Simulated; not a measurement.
# Fe4Al4, PBE: a self-consistent calculation at fixed positions

Program: an electronic-structure code (development build), plane waves with its own PAW datasets. The cell is strained, with displaced atoms. It was generated, and needn't be a real material.

## Input

Lengths are in Å, energies in eV and positions fractional. Keys for the starting density, mixing and convergence are left out.

```yaml
crystal:
  lattice:
    - [2.9277, 2.899804, -2.908878]
    - [-2.904511, 2.777495, 2.809757]
    - [2.930142, -0.037966, 2.873354]
  atoms:
    - { symbol: Fe, position: [0.271625, 0.278415, 0.501043], spin: 4.0 }
    - { symbol: Fe, position: [0.724856, 0.721063, 0.530977], spin: 4.0 }
    - { symbol: Fe, position: [0.450827, 0.987754, 0.006247], spin: 4.0 }
    - { symbol: Fe, position: [0.997674, 0.497699, 0.986266], spin: 4.0 }
    - { symbol: Al, position: [0.984079, 0.009457, 0.005497], spin: 0.0 }
    - { symbol: Al, position: [0.486985, 0.489014, 0.013155], spin: 0.0 }
    - { symbol: Al, position: [0.748591, 0.257303, 0.481644], spin: 0.0 }
    - { symbol: Al, position: [0.217242, 0.74929, 0.495242], spin: 0.0 }
kpoints:
  mp_grid: { grid: [4, 4, 5], shift: [0.0, 0.0, 0.5] }
magnetization:
  spin_polarized: true
scf:
  occupations: { method: gaussian, width: 0.0114 }
hamiltonian:
  pseudopotentials: { kind: paw }
  xc: pbe
basis:
  ecutwfc: 420
```

## Result

- Free energy: -20073.9259 eV per cell, -2509.2407 eV per atom (its zero depends on the PAW datasets)
- Energy extrapolated to zero smearing: -20073.9256 eV per cell
- Valence electrons: 76
- k-points at the start of the run: 42
- Spin: collinear
- Total spin moment of the cell: about 3.1 μB

Electrons near each atom are the smooth valence density's integral over a sphere (radii in Å: Fe 1.40, Al 1.40). The spheres may overlap, only waves up to 11 Å⁻¹ are summed, and the values aren't ionic charges. The spin moments are the program's own, from other spheres that don't overlap.

| Atom | Electrons | Spin moment, μB |
|---|---|---|
| Fe 1 | 16.14 | 1.06 |
| Fe 2 | 16.10 | 0.81 |
| Fe 3 | 16.06 | 0.76 |
| Fe 4 | 16.14 | 0.58 |
| Al 5 | 2.64 | -0.02 |
| Al 6 | 2.82 | -0.02 |
| Al 7 | 2.69 | -0.02 |
| Al 8 | 2.76 | -0.03 |

Long-wave Fourier components of the smooth valence density, as its integral over the cell times exp(-iG·r), in electrons:

| h k l | d, Å | Re | Im |
|---|---|---|---|
| 1 0 0 | 4.728 | -3.10 | -4.02 |
| 0 1 0 | 4.594 | -5.10 | 0.65 |
| 0 0 1 | 4.103 | 0.23 | 2.94 |
| 1 -1 0 | 4.082 | 0.33 | -2.95 |
| 1 0 -1 | 3.105 | 6.09 | -4.29 |
| 0 1 -1 | 3.102 | 6.43 | 2.72 |
| 1 0 1 | 3.092 | 1.53 | -2.04 |
| 0 1 1 | 3.020 | 2.01 | -1.01 |
| 1 -1 1 | 2.923 | -42.8 | -0.83 |
| 1 -1 -1 | 2.865 | -42.3 | -4.30 |
| 1 1 0 | 2.837 | -40.8 | -4.64 |
| 2 -1 0 | 2.483 | -3.85 | 5.08 |
| 1 -2 0 | 2.425 | -4.15 | -1.68 |
| 2 0 0 | 2.364 | -0.97 | 5.52 |

This state isn't known to be the ground state.
